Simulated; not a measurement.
# Er2Ir4, PBE: a self-consistent calculation at fixed positions

Program: an electronic-structure code (development build), plane waves with its own PAW datasets. The cell is a crystal's, with a point defect. It was generated, and needn't be a real material.

## Input

Lengths are in Å, energies in eV and positions fractional. Keys for the starting density, mixing and convergence are left out.

```yaml
crystal:
  lattice:
    - [-0.015057, 3.728403, 3.777556]
    - [3.703356, 0.081429, 3.681069]
    - [3.715056, 3.643617, 0.069729]
  atoms:
    - { symbol: Er, position: [0.621164, 0.617752, 0.620398] }
    - { symbol: Ir, position: [0.118152, 0.632282, 0.629332] }
    - { symbol: Ir, position: [0.610317, 0.625531, 0.117858] }
    - { symbol: Ir, position: [0.608844, 0.125584, 0.620915] }
    - { symbol: Er, position: [0.994809, 0.010587, 0.00998] }
    - { symbol: Ir, position: [0.225901, 0.252416, 0.258163] }
kpoints:
  mp_grid: { grid: [4, 4, 4], shift: [0.5, 0.5, 0.5] }
magnetization:
  spin_polarized: false
scf:
  occupations: { method: fermi_dirac, width: 0.0133 }
  lower_state_search: "off"
hamiltonian:
  pseudopotentials: { kind: paw }
  xc: pbe
basis:
  ecutwfc: 420
```

## Result

- Free energy: -71912.8610 eV per cell, -11985.4768 eV per atom (its zero depends on the PAW datasets)
- Energy extrapolated to zero smearing: -71912.8484 eV per cell
- Valence electrons: 112
- k-points at the start of the run: 32
- Spin: not polarised

Electrons near each atom are the smooth valence density's integral over a sphere (radii in Å: Er 1.40, Ir 1.40). The spheres may overlap, only waves up to 11 Å⁻¹ are summed, and the values aren't ionic charges.

| Atom | Electrons |
|---|---|
| Er 1 | 20.78 |
| Ir 2 | 16.23 |
| Ir 3 | 16.30 |
| Ir 4 | 16.31 |
| Er 5 | 20.20 |
| Ir 6 | 15.73 |

Long-wave Fourier components of the smooth valence density, as its integral over the cell times exp(-iG·r), in electrons:

| h k l | d, Å | Re | Im |
|---|---|---|---|
| 1 0 0 | 4.331 | -3.70 | 7.59 |
| 1 1 1 | 4.308 | 2.32 | -4.56 |
| 0 0 1 | 4.198 | -4.60 | 7.54 |
| 0 1 0 | 4.181 | -4.33 | 7.22 |
| 0 1 1 | 3.717 | 4.04 | -5.91 |
| 1 1 0 | 3.692 | 5.73 | -6.78 |
| 1 0 1 | 3.643 | 5.17 | -6.29 |
| 2 1 1 | 2.654 | 16.8 | 3.28 |
| 1 0 -1 | 2.629 | 26.2 | 2.57 |
| 1 2 1 | 2.610 | 16.9 | -4.03 |
| 1 -1 0 | 2.602 | 26.0 | 1.59 |
| 1 1 2 | 2.601 | 16.9 | -4.24 |
| 0 1 -1 | 2.536 | 25.7 | 0.95 |
| 2 1 0 | 2.258 | 21.8 | 20.6 |

This state isn't known to be the ground state.
